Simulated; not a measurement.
# RbO3Cl, a composed functional: a self-consistent calculation at fixed positions

Program: an electronic-structure code (development build), plane waves with its own PAW datasets. The cell is strained, with displaced atoms. It was generated, and needn't be a real material.

## Input

Lengths are in Å, energies in eV and positions fractional. Keys for the starting density, mixing and convergence are left out.

```yaml
crystal:
  lattice:
    - [3.088508, 1.900876, 2.74809]
    - [-3.004467, 1.871603, 2.673023]
    - [0.016669, -3.817031, 2.739315]
  atoms:
    - { symbol: Rb, position: [0.991895, 0.987675, 0.995089] }
    - { symbol: O, position: [0.518433, 0.138989, 0.535974] }
    - { symbol: O, position: [0.533036, 0.544714, 0.137525] }
    - { symbol: O, position: [0.144675, 0.535216, 0.537869] }
    - { symbol: Cl, position: [0.478132, 0.453536, 0.457168] }
kpoints:
  mp_grid: { grid: [3, 3, 2], shift: [0, 0, 0] }
magnetization:
  spin_polarized: false
scf:
  occupations: { method: methfessel_paxton, width: 0.0502 }
hamiltonian:
  pseudopotentials: { kind: paw }
  xc:
    exchange: pbe
    correlation: pbe
    exx: { coeff: 0.269, omega: 0.183 }
basis:
  ecutwfc: 420
```

## Result

The hybrid ran on the mesh above. Its free energy and density were then corrected to a 4×4×4 mesh, by adding the change that a PBE run showed between the two meshes.

- Free energy: -6046.8757 eV per cell, -1209.3751 eV per atom (its zero depends on the PAW datasets)
- Valence electrons: 34
- k-points at the start of the run: 10
- Spin: not polarised

Electrons near each atom are the smooth valence density's integral over a sphere (radii in Å: Rb 1.40, O 0.95, Cl 1.28). The spheres may overlap, only waves up to 11 Å⁻¹ are summed, and the values aren't ionic charges.

| Atom | Electrons |
|---|---|
| Rb 1 | 7.44 |
| O 2 | 5.98 |
| O 3 | 5.76 |
| O 4 | 5.78 |
| Cl 5 | 8.59 |

Long-wave Fourier components of the smooth valence density, as the integral over the cell of the density times exp(-iG·r), in electrons:

| h k l | d, Å | Re | Im |
|---|---|---|---|
| 0 0 1 | 4.698 | -5.46 | -2.68 |
| 1 0 0 | 4.535 | -5.79 | -2.81 |
| 0 1 0 | 4.421 | -5.39 | -2.21 |
| 1 1 0 | 3.301 | 7.44 | 7.96 |
| 1 0 1 | 3.287 | 8.13 | 8.51 |
| 1 0 -1 | 3.239 | 5.18 | 0.20 |
| 0 1 1 | 3.228 | 7.64 | 8.50 |
| 0 1 -1 | 3.212 | 4.91 | 0.58 |
| 1 -1 0 | 3.046 | 5.10 | -0.50 |
| 1 1 1 | 2.719 | 4.68 | -12.9 |
| 1 1 -1 | 2.683 | 10.4 | -4.55 |
| 1 -1 1 | 2.563 | 9.44 | -4.13 |
| 1 -1 -1 | 2.548 | 9.12 | 5.46 |
| 0 0 2 | 2.349 | 10.5 | -5.84 |

This state isn't known to be the ground state.
